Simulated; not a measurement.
# Zr2Cd4, a composed functional: a self-consistent calculation at fixed positions

Program: an electronic-structure code (development build), plane waves with its own PAW datasets. The cell is a known structure type with other elements put in, at an estimated volume, with no exact symmetry. It was generated, and needn't be a real material.

## Input

Lengths are in Å, energies in eV and positions fractional. Keys for the starting density, mixing and convergence are left out.

```yaml
crystal:
  lattice:
    - [-0.00692422, 5.371759, 0.01117455]
    - [6.62286845, -2.69441931, -0.00730176]
    - [2.86766043, -0.01643599, -6.10160882]
  atoms:
    - { symbol: Zr, position: [0.850853, 0.643407, 0.595929] }
    - { symbol: Zr, position: [0.111365, 0.35433, 0.372114] }
    - { symbol: Cd, position: [0.11027, 0.312007, 0.898178] }
    - { symbol: Cd, position: [0.847125, 0.709111, 0.103481] }
    - { symbol: Cd, position: [0.537289, 0.032347, 0.74437] }
    - { symbol: Cd, position: [0.460042, 0.970167, 0.256555] }
kpoints:
  mp_grid: { grid: [4, 3, 3], shift: [0.5, 0.5, 0.0] }
magnetization:
  spin_polarized: false
scf:
  occupations: { method: methfessel_paxton, width: 0.0977 }
  lower_state_search: "off"
hamiltonian:
  pseudopotentials: { kind: paw }
  xc:
    exchange: { pbe: { weight: 1.0, kappa: 1.294, mu: 0.2347 } }
    correlation: pbe
basis:
  ecutwfc: 420
```

## Result

- Free energy: -41488.8012 eV per cell, -6914.8002 eV per atom (its zero depends on the PAW datasets)
- Energy extrapolated to zero smearing: -41488.8020 eV per cell
- Valence electrons: 104
- k-points at the start of the run: 18
- Spin: not polarised

Electrons near each atom are the smooth valence density's integral over a sphere (radii in Å: Zr 1.40, Cd 1.40). The spheres may overlap, only waves up to 11 Å⁻¹ are summed, and the values aren't ionic charges.

| Atom | Electrons |
|---|---|
| Zr 1 | 9.63 |
| Zr 2 | 9.62 |
| Cd 3 | 18.59 |
| Cd 4 | 18.59 |
| Cd 5 | 18.53 |
| Cd 6 | 18.53 |

Long-wave Fourier components of the smooth valence density, as its integral over the cell times exp(-iG·r), in electrons:

| h k l | d, Å | Re | Im |
|---|---|---|---|
| 0 0 1 | 6.101 | 12.4 | -1.66 |
| 0 1 0 | 5.990 | 11.8 | 0.39 |
| 0 1 1 | 5.639 | 15.9 | -0.95 |
| 1 -1 0 | 4.903 | -15.2 | 3.00 |
| 1 0 0 | 4.901 | 1.83 | 4.23 |
| 1 -1 -1 | 4.204 | 19.6 | 5.91 |
| 1 0 1 | 4.184 | 9.51 | 0.57 |
| 0 1 -1 | 3.580 | -18.0 | 0.26 |
| 1 0 -1 | 3.538 | 10.3 | 0.47 |
| 1 -1 1 | 3.527 | 2.54 | 0.67 |
| 0 1 2 | 3.357 | 3.33 | 0.37 |
| 1 -2 -1 | 3.352 | -9.41 | -5.32 |
| 1 1 1 | 3.341 | -16.3 | 1.19 |
| 0 2 1 | 3.301 | -8.36 | 4.95 |

This state isn't known to be the ground state.
